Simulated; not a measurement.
# KF6PdRb2, a composed functional: a self-consistent calculation at fixed positions

Program: an electronic-structure code (development build), plane waves with its own PAW datasets. The cell is a known structure type with other elements put in, then strained and with its atoms displaced. It was generated, and needn't be a real material.

## Input

Lengths are in Å, energies in eV and positions fractional. Keys for the starting density, mixing and convergence are left out.

```yaml
crystal:
  lattice:
    - [0.032131, 4.369824, 4.558017]
    - [4.504341, 0.047972, 4.542177]
    - [4.500141, 4.349783, 0.052171]
  atoms:
    - { symbol: K, position: [0.507743, 0.508213, 0.500874] }
    - { symbol: F, position: [0.757765, 0.232227, 0.22753] }
    - { symbol: F, position: [0.222158, 0.766423, 0.245095] }
    - { symbol: F, position: [0.217662, 0.759846, 0.771591] }
    - { symbol: F, position: [0.743457, 0.233057, 0.786312] }
    - { symbol: F, position: [0.226467, 0.224036, 0.784592] }
    - { symbol: F, position: [0.795519, 0.757444, 0.199897] }
    - { symbol: Pd, position: [0.979982, 0.998061, 0.001136] }
    - { symbol: Rb, position: [0.265732, 0.230912, 0.23571] }
    - { symbol: Rb, position: [0.719826, 0.769213, 0.773991] }
kpoints:
  mp_grid: { grid: [4, 4, 4], shift: [0.0, 0.0, 0.0] }
magnetization:
  spin_polarized: false
scf:
  occupations: { method: tetrahedron }
  lower_state_search: "off"
hamiltonian:
  pseudopotentials: { kind: paw }
  xc: { exchange: { pbe: 0.25, rpbe: 0.75 }, correlation: pbesol }
basis:
  ecutwfc: 420
```

## Result

- Free energy: -19963.8704 eV per cell, -1996.3870 eV per atom (its zero depends on the PAW datasets)
- Valence electrons: 87
- k-points at the start of the run: 36
- Spin: not polarised

Electrons near each atom are the smooth valence density's integral over a sphere (radii in Å: K 1.40, F 0.96, Pd 1.40, Rb 1.40). The spheres may overlap, only waves up to 11 Å⁻¹ are summed, and the values aren't ionic charges.

| Atom | Electrons |
|---|---|
| K 1 | 8.03 |
| F 2 | 6.68 |
| F 3 | 6.67 |
| F 4 | 6.68 |
| F 5 | 6.72 |
| F 6 | 6.66 |
| F 7 | 6.72 |
| Pd 8 | 17.42 |
| Rb 9 | 7.45 |
| Rb 10 | 7.46 |

Long-wave Fourier components of the smooth valence density, as its integral over the cell times exp(-iG·r), in electrons:

| h k l | d, Å | Re | Im |
|---|---|---|---|
| 1 1 1 | 5.185 | 9.80 | 2.78 |
| 1 0 0 | 5.136 | 11.3 | 2.08 |
| 0 1 0 | 5.110 | 13.4 | 0.65 |
| 0 0 1 | 5.105 | 16.4 | -0.10 |
| 1 1 0 | 4.524 | 22.0 | 3.59 |
| 0 1 1 | 4.486 | 21.9 | -0.18 |
| 1 0 1 | 4.335 | 21.6 | 1.78 |
| 1 2 1 | 3.198 | 15.0 | -1.41 |
| 1 0 -1 | 3.173 | 15.9 | 4.67 |
| 2 1 1 | 3.154 | 14.7 | 3.77 |
| 1 1 2 | 3.127 | 14.6 | 1.47 |
| 1 -1 0 | 3.108 | 14.4 | -1.45 |
| 0 1 -1 | 3.106 | 15.6 | -0.71 |
| 2 2 1 | 2.734 | 3.55 | 3.93 |

This state isn't known to be the ground state.
